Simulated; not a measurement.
# InNiF6, r2SCAN with spin-orbit coupling: a self-consistent calculation at fixed positions

Program: an electronic-structure code (development build), plane waves with its own PAW datasets. The cell is a known structure type with other elements put in, then strained and with its atoms displaced. It was generated, and needn't be a real material.

## Input

Lengths are in Å, energies in eV and positions fractional. Keys for the starting density, mixing and convergence are left out.

```yaml
crystal:
  lattice:
    - [2.537324, 4.43487, 0.074123]
    - [-2.652424, 4.501324, 0.050309]
    - [0.059697, -2.914379, 4.561785]
  atoms:
    - { symbol: In, position: [0.52949, 0.485566, 0.477667] }
    - { symbol: Ni, position: [0.004023, 0.992079, 0.00785], spin: 2, spin_axis: [0.308, 0.27467, 0.91087] }
    - { symbol: F, position: [0.286707, 0.579571, 0.777285] }
    - { symbol: F, position: [0.932078, 0.21999, 0.734263] }
    - { symbol: F, position: [0.678355, 0.861593, 0.771624] }
    - { symbol: F, position: [0.776046, 0.32378, 0.274307] }
    - { symbol: F, position: [0.119319, 0.816233, 0.287362] }
    - { symbol: F, position: [0.368605, 0.09935, 0.232636] }
kpoints:
  mp_grid: { grid: [4, 4, 4], shift: [0.0, 0.5, 0.0] }
magnetization:
  noncollinear: true
  spin_orbit: true
scf:
  occupations: { method: gaussian, width: 0.0799 }
hamiltonian:
  pseudopotentials: { kind: paw_fr }
  xc: r2scan
basis:
  ecutwfc: 500
```

## Result

- Free energy: -16303.1183 eV per cell, -2037.8898 eV per atom (its zero depends on the PAW datasets)
- Energy extrapolated to zero smearing: -16303.1183 eV per cell
- Valence electrons: 73
- k-points at the start of the run: 64
- Spin: spinor wavefunctions
- Total spin moment of the cell: about (0.9, 0.8, 2.7) μB

Electrons near each atom are the smooth valence density's integral over a sphere (radii in Å: In 1.40, Ni 1.38, F 0.96). The spheres may overlap, only waves up to 11 Å⁻¹ are summed, and the values aren't ionic charges. The spin moments are the program's own, under a smooth weight round each atom that overlaps its neighbours', so an atom can show some of a neighbour's spin and they needn't add up to the total.

| Atom | Electrons | Spin moment (x, y, z), μB |
|---|---|---|
| In 1 | 12.21 | 0.01, 0.01, 0.03 |
| Ni 2 | 17.96 | 0.68, 0.60, 2.00 |
| F 3 | 6.69 | 0.04, 0.04, 0.12 |
| F 4 | 6.70 | 0.05, 0.05, 0.16 |
| F 5 | 6.76 | 0.10, 0.09, 0.28 |
| F 6 | 6.97 | 0.05, 0.04, 0.14 |
| F 7 | 6.74 | 0.09, 0.08, 0.27 |
| F 8 | 6.72 | 0.07, 0.07, 0.22 |

Long-wave Fourier components of the smooth valence density, as its integral over the cell times exp(-iG·r), in electrons:

| h k l | d, Å | Re | Im |
|---|---|---|---|
| 0 0 1 | 4.602 | 5.26 | -1.91 |
| 0 1 0 | 4.318 | 10.2 | -2.05 |
| 1 0 0 | 4.252 | 8.71 | 0.72 |
| 1 1 -1 | 4.214 | 6.16 | 7.34 |
| 1 1 0 | 3.798 | 29.3 | -1.79 |
| 0 1 -1 | 3.782 | 27.9 | 6.75 |
| 1 0 -1 | 3.695 | 24.2 | -3.68 |
| 0 1 1 | 2.755 | 15.0 | -1.79 |
| 1 0 1 | 2.754 | 13.3 | -1.79 |
| 1 1 -2 | 2.694 | 16.8 | -3.33 |
| 1 2 -1 | 2.611 | 5.19 | 2.95 |
| 1 -1 0 | 2.594 | 11.0 | 0.34 |
| 2 1 -1 | 2.554 | -0.41 | -0.30 |
| 1 1 1 | 2.378 | 0.53 | -1.71 |

This state isn't known to be the ground state.
